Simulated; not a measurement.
# Ir4Cm2, a composed functional: a self-consistent calculation at fixed positions

Program: an electronic-structure code (development build), plane waves with its own PAW datasets. The cell is strained, with displaced atoms. It was generated, and needn't be a real material.

## Input

Lengths are in Å, energies in eV and positions fractional. Keys for the starting density, mixing and convergence are left out.

```yaml
crystal:
  lattice:
    - [-0.00176, 3.884939, 3.857708]
    - [3.809919, 0.016045, 3.839904]
    - [3.801822, 3.859038, 0.024142]
  atoms:
    - { symbol: Ir, position: [0.673761, 0.582316, 0.621632] }
    - { symbol: Ir, position: [0.1423, 0.622191, 0.604385] }
    - { symbol: Ir, position: [0.613714, 0.645313, 0.158473] }
    - { symbol: Ir, position: [0.604336, 0.11763, 0.641433] }
    - { symbol: Cm, position: [0.015915, 0.970115, 0.009522] }
    - { symbol: Cm, position: [0.250143, 0.224175, 0.240218] }
kpoints:
  mp_grid: { grid: [4, 4, 4], shift: [0.0, 0.0, 0.0] }
magnetization:
  spin_polarized: false
scf:
  occupations: { method: cold, width: 0.0273 }
  lower_state_search: "off"
hamiltonian:
  pseudopotentials: { kind: paw }
  xc:
    exchange: { pbe: { weight: 1.0, kappa: 1.115, mu: 0.1986 } }
    correlation: pbesol
basis:
  ecutwfc: 420
```

## Result

- Free energy: -80046.8568 eV per cell, -13341.1428 eV per atom (its zero depends on the PAW datasets)
- Energy extrapolated to zero smearing: -80046.8568 eV per cell
- Valence electrons: 104
- k-points at the start of the run: 36
- Spin: not polarised

Electrons near each atom are the smooth valence density's integral over a sphere (radii in Å: Ir 1.40, Cm 1.40). The spheres may overlap, only waves up to 11 Å⁻¹ are summed, and the values aren't ionic charges.

| Atom | Electrons |
|---|---|
| Ir 1 | 16.03 |
| Ir 2 | 16.07 |
| Ir 3 | 16.12 |
| Ir 4 | 16.01 |
| Cm 5 | 15.54 |
| Cm 6 | 15.58 |

Long-wave Fourier components of the smooth valence density, as its integral over the cell times exp(-iG·r), in electrons:

| h k l | d, Å | Re | Im |
|---|---|---|---|
| 1 0 0 | 4.446 | -5.14 | 3.62 |
| 1 1 1 | 4.444 | -9.31 | -3.80 |
| 0 1 0 | 4.419 | -4.17 | 6.68 |
| 0 0 1 | 4.407 | -7.14 | 2.41 |
| 1 0 1 | 3.864 | -1.81 | -2.28 |
| 1 1 0 | 3.837 | -2.08 | -1.09 |
| 0 1 1 | 3.807 | 10.1 | -1.20 |
| 2 1 1 | 2.737 | 17.1 | 4.89 |
| 1 -1 0 | 2.715 | 15.0 | -6.56 |
| 1 1 2 | 2.708 | 17.5 | 7.44 |
| 0 1 -1 | 2.708 | 16.4 | 2.06 |
| 1 2 1 | 2.704 | 15.7 | -1.15 |
| 1 0 -1 | 2.700 | 16.8 | -2.05 |
| 2 0 1 | 2.333 | 17.9 | 12.4 |

This state isn't known to be the ground state.
